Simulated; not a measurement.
# F6In2, r2SCANh: a self-consistent calculation at fixed positions

Program: an electronic-structure code (development build), plane waves with its own PAW datasets. The cell matches entry 1528562 of the Crystallography Open Database, at 0.985 times its volume per atom.

## Input

Lengths are in Å, energies in eV and positions fractional. Keys for the starting density, mixing and convergence are left out.

```yaml
crystal:
  lattice:
    - [1.422016, -4.449058, 0.0]
    - [0.0, 2.45178, -3.97555]
    - [6.248877, 4.449058, 0.0]
  atoms:
    - { symbol: F, position: [0.8333, 0.75, 0.75] }
    - { symbol: F, position: [0.25, 0.3333, 0.75] }
    - { symbol: F, position: [0.6667, 0.1667, 0.75] }
    - { symbol: F, position: [0.1667, 0.25, 0.25] }
    - { symbol: F, position: [0.75, 0.6667, 0.25] }
    - { symbol: F, position: [0.3333, 0.8333, 0.25] }
    - { symbol: In, position: [0.0, 0.0, 0.0] }
    - { symbol: In, position: [0.5, 0.5, 0.5] }
kpoints:
  mp_grid: { grid: [3, 3, 2], shift: [0, 0, 0] }
magnetization:
  spin_polarized: false
scf:
  occupations: { method: fermi_dirac, width: 0.096 }
hamiltonian:
  pseudopotentials: { kind: paw }
  xc: r2scanh
basis:
  ecutwfc: 500
```

## Result

The hybrid ran on the mesh above. Its free energy and density were then corrected to a 5×5×3 mesh, by adding the change that an r2SCAN run showed between the two meshes.

- Free energy: -16079.1315 eV per cell, -2009.8914 eV per atom (its zero depends on the PAW datasets)
- Valence electrons: 68
- k-points at the start of the run: 8
- Spin: not polarised

Electrons near each atom are the smooth valence density's integral over a sphere (radii in Å: F 0.96, In 1.40). The spheres may overlap, only waves up to 11 Å⁻¹ are summed, and the values aren't ionic charges.

| Atom | Electrons |
|---|---|
| F 1 | 6.69 |
| F 2 | 6.69 |
| F 3 | 6.69 |
| F 4 | 6.69 |
| F 5 | 6.69 |
| F 6 | 6.69 |
| In 7 | 10.90 |
| In 8 | 10.90 |

Long-wave Fourier components of the smooth valence density, as its integral over the cell times exp(-iG·r), in electrons:

| h k l | d, Å | Re | Im |
|---|---|---|---|
| 0 1 1 | 3.787 | 26.3 | 0.00 |
| 1 0 -1 | 3.787 | 26.3 | 0.00 |
| 1 -1 0 | 3.787 | 26.3 | 0.00 |
| 0 0 2 | 3.591 | -19.8 | 0.00 |
| 0 1 -1 | 3.234 | 7.26 | 0.00 |
| 1 0 1 | 3.234 | 7.26 | 0.00 |
| 1 -1 -2 | 3.234 | 7.26 | 0.00 |
| 1 1 0 | 2.335 | 0.54 | 0.00 |
| 1 -2 -1 | 2.335 | 0.54 | 0.00 |
| 2 -1 -1 | 2.335 | 0.54 | 0.00 |
| 0 1 3 | 2.242 | 4.92 | 0.00 |
| 1 0 -3 | 2.242 | 4.92 | 0.00 |
| 1 -1 2 | 2.242 | 4.92 | 0.00 |
| 1 1 1 | 2.221 | -16.5 | 0.00 |

This state isn't known to be the ground state.
